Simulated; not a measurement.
# W4Ga, PBE: a self-consistent calculation at fixed positions

Program: an electronic-structure code (development build), plane waves with its own PAW datasets. The cell is a crystal's, with a point defect. It was generated, and needn't be a real material.

## Input

Lengths are in Å, energies in eV and positions fractional. Keys for the starting density, mixing and convergence are left out.

```yaml
crystal:
  lattice:
    - [2.315299, 4.047901, 0.018843]
    - [-2.374259, 4.081942, 0.009882]
    - [0.010929, 0.020225, 5.520752]
  atoms:
    - { symbol: W, position: [0.324538, 0.36037, 0.728855] }
    - { symbol: W, position: [0.62681, 0.602079, 0.25652] }
    - { symbol: W, position: [0.067723, 0.952198, 0.983832] }
    - { symbol: W, position: [0.941114, 0.999541, 0.467861] }
    - { symbol: Ga, position: [0.668686, 0.696347, 0.758493] }
kpoints:
  mp_grid: { grid: [5, 5, 3], shift: [0.5, 0.0, 0.0] }
magnetization:
  spin_polarized: false
scf:
  occupations: { method: fermi_dirac }
  lower_state_search: "off"
hamiltonian:
  pseudopotentials: { kind: paw }
  xc: pbe
basis:
  ecutwfc: 420
```

## Result

- Free energy: -45316.4071 eV per cell, -9063.2814 eV per atom (its zero depends on the PAW datasets)
- Energy extrapolated to zero smearing: -45316.3275 eV per cell
- Valence electrons: 69
- k-points at the start of the run: 38
- Spin: not polarised

Electrons near each atom are the smooth valence density's integral over a sphere (radii in Å: W 1.40, Ga 1.40). The spheres may overlap, only waves up to 11 Å⁻¹ are summed, and the values aren't ionic charges.

| Atom | Electrons |
|---|---|
| W 1 | 12.17 |
| W 2 | 12.09 |
| W 3 | 12.25 |
| W 4 | 12.23 |
| Ga 5 | 12.30 |

Long-wave Fourier components of the smooth valence density, as its integral over the cell times exp(-iG·r), in electrons:

| h k l | d, Å | Re | Im |
|---|---|---|---|
| 0 0 1 | 5.521 | -1.18 | 10.1 |
| 0 1 0 | 4.088 | 1.50 | 11.1 |
| 1 1 0 | 4.064 | 9.07 | -6.14 |
| 1 0 0 | 4.037 | 1.52 | 6.79 |
| 0 1 1 | 3.285 | 2.11 | 0.81 |
| 0 1 -1 | 3.285 | -1.01 | 6.15 |
| 1 1 1 | 3.284 | -6.73 | -16.1 |
| 1 0 1 | 3.269 | 5.75 | -8.44 |
| 1 1 -1 | 3.262 | 7.91 | 6.24 |
| 1 0 -1 | 3.248 | -4.87 | -1.66 |
| 0 0 2 | 2.760 | -9.21 | 3.63 |
| 1 2 0 | 2.361 | 24.7 | 3.00 |
| 1 -1 0 | 2.345 | 26.2 | 0.13 |
| 2 1 0 | 2.332 | 24.0 | 2.92 |

This state isn't known to be the ground state.
